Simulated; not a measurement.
# ClBi2O4Yb, r2SCAN: a self-consistent calculation at fixed positions

Program: an electronic-structure code (development build), plane waves with its own PAW datasets. The cell is strained, with displaced atoms. It was generated, and needn't be a real material.

## Input

Lengths are in Å, energies in eV and positions fractional. Keys for the starting density, mixing and convergence are left out.

```yaml
crystal:
  lattice:
    - [3.736499, 0.067385, 0.0178]
    - [0.067385, 3.738057, -0.115602]
    - [0.041189, -0.267506, 8.622597]
  atoms:
    - { symbol: Cl, position: [0.025827, 0.036013, 0.50452] }
    - { symbol: Bi, position: [0.477549, 0.503408, 0.725639] }
    - { symbol: Bi, position: [0.442816, 0.510677, 0.30053] }
    - { symbol: O, position: [0.495377, 0.018737, 0.832099] }
    - { symbol: O, position: [0.936036, 0.51792, 0.847192] }
    - { symbol: O, position: [0.496441, 0.014242, 0.151503] }
    - { symbol: O, position: [0.03296, 0.533869, 0.164909] }
    - { symbol: Yb, position: [0.971905, 0.046355, 0.974002] }
kpoints:
  mp_grid: { grid: [5, 5, 2], shift: [0.0, 0.0, 0.0] }
magnetization:
  spin_polarized: false
scf:
  occupations: { method: fermi_dirac }
  lower_state_search: standard
hamiltonian:
  pseudopotentials: { kind: paw }
  xc: r2scan
basis:
  ecutwfc: 500
```

## Result

- Free energy: -41989.5492 eV per cell, -5248.6936 eV per atom (its zero depends on the PAW datasets)
- Energy extrapolated to zero smearing: -41989.4377 eV per cell
- Valence electrons: 85
- k-points at the start of the run: 26
- Spin: not polarised

Electrons near each atom are the smooth valence density's integral over a sphere (radii in Å: Cl 1.28, Bi 1.40, O 0.95, Yb 1.40). The spheres may overlap, only waves up to 11 Å⁻¹ are summed, and the values aren't ionic charges.

| Atom | Electrons |
|---|---|
| Cl 1 | 6.27 |
| Bi 2 | 13.07 |
| Bi 3 | 12.93 |
| O 4 | 5.90 |
| O 5 | 5.90 |
| O 6 | 5.68 |
| O 7 | 5.77 |
| Yb 8 | 22.24 |

Long-wave Fourier components of the smooth valence density, as its integral over the cell times exp(-iG·r), in electrons:

| h k l | d, Å | Re | Im |
|---|---|---|---|
| 0 0 1 | 8.610 | 22.1 | 4.36 |
| 0 0 2 | 4.305 | -3.81 | 8.74 |
| 1 0 0 | 3.735 | 3.70 | -1.48 |
| 0 1 0 | 3.731 | 3.11 | -4.84 |
| 0 1 -1 | 3.504 | 15.2 | -6.94 |
| 1 0 1 | 3.440 | 12.4 | 6.81 |
| 1 0 -1 | 3.412 | 21.4 | 3.90 |
| 0 1 1 | 3.348 | 18.5 | -1.08 |
| 0 1 -2 | 2.910 | 29.4 | -7.76 |
| 0 0 3 | 2.870 | 2.92 | 5.01 |
| 1 0 2 | 2.837 | 28.5 | 8.42 |
| 1 0 -2 | 2.805 | 32.5 | 1.71 |
| 0 1 2 | 2.736 | 30.8 | -3.78 |
| 1 1 0 | 2.689 | 15.2 | 1.09 |

This state isn't known to be the ground state.
